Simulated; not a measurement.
# S2Ti2O6, a composed functional: a self-consistent calculation at fixed positions

Program: an electronic-structure code (development build), plane waves with its own PAW datasets. The cell is a known structure type with other elements put in, at an estimated volume. It was generated, and needn't be a real material.

## Input

Lengths are in Å, energies in eV and positions fractional. Keys for the starting density, mixing and convergence are left out.

```yaml
crystal:
  lattice:
    - [2.65069843, 4.59114092, 0.0]
    - [-2.65069843, 4.59114092, 0.0]
    - [0.0, -3.06076028, 4.3855693]
  atoms:
    - { symbol: S, position: [0.0, 0.0, 0.0] }
    - { symbol: S, position: [0.5, 0.5, 0.5] }
    - { symbol: Ti, position: [0.2212, 0.2212, 0.6636] }
    - { symbol: Ti, position: [0.7212, 0.7212, 0.1636] }
    - { symbol: O, position: [0.3973, 0.5233, 0.8629] }
    - { symbol: O, position: [0.9423, 0.3973, 0.8629] }
    - { symbol: O, position: [0.5233, 0.9423, 0.8629] }
    - { symbol: O, position: [0.4423, 0.0233, 0.3629] }
    - { symbol: O, position: [0.0233, 0.8973, 0.3629] }
    - { symbol: O, position: [0.8973, 0.4423, 0.3629] }
kpoints:
  mp_grid: { grid: [4, 4, 4], shift: [0.0, 0.0, 0.0] }
magnetization:
  spin_polarized: false
scf:
  occupations: { method: fermi_dirac, width: 0.1334 }
  lower_state_search: "off"
hamiltonian:
  pseudopotentials: { kind: paw }
  xc: { exchange: r2scan, correlation: pbesol }
basis:
  ecutwfc: 500
```

## Result

- Free energy: -10248.8369 eV per cell, -1024.8837 eV per atom (its zero depends on the PAW datasets)
- Energy extrapolated to zero smearing: -10248.6530 eV per cell
- Valence electrons: 72
- k-points at the start of the run: 13
- Spin: not polarised

Electrons near each atom are the smooth valence density's integral over a sphere (radii in Å: S 1.32, Ti 1.40, O 0.95). The spheres may overlap, only waves up to 11 Å⁻¹ are summed, and the values aren't ionic charges.

| Atom | Electrons |
|---|---|
| S 1 | 4.89 |
| S 2 | 4.89 |
| Ti 3 | 12.37 |
| Ti 4 | 12.37 |
| O 5 | 5.72 |
| O 6 | 5.72 |
| O 7 | 5.72 |
| O 8 | 5.72 |
| O 9 | 5.72 |
| O 10 | 5.72 |

Long-wave Fourier components of the smooth valence density, as its integral over the cell times exp(-iG·r), in electrons:

| h k l | d, Å | Re | Im |
|---|---|---|---|
| 1 1 0 | 3.765 | -15.2 | -11.6 |
| 0 1 -1 | 3.765 | -15.2 | 11.6 |
| 1 0 -1 | 3.765 | -15.2 | 11.6 |
| 0 1 1 | 2.674 | 9.72 | 2.83 |
| 1 0 1 | 2.674 | 9.72 | 2.83 |
| 1 1 -2 | 2.674 | 9.72 | -2.83 |
| 1 2 -1 | 2.651 | 7.40 | 0.00 |
| 1 -1 0 | 2.651 | 7.40 | 0.00 |
| 2 1 -1 | 2.651 | 7.40 | 0.00 |
| 1 2 0 | 2.268 | -7.97 | 6.73 |
| 1 2 -2 | 2.268 | 7.97 | 6.73 |
| 1 -1 1 | 2.268 | -7.97 | 6.73 |
| 1 -1 -1 | 2.268 | 7.97 | 6.73 |
| 2 1 0 | 2.268 | 7.97 | -6.73 |

This state isn't known to be the ground state.
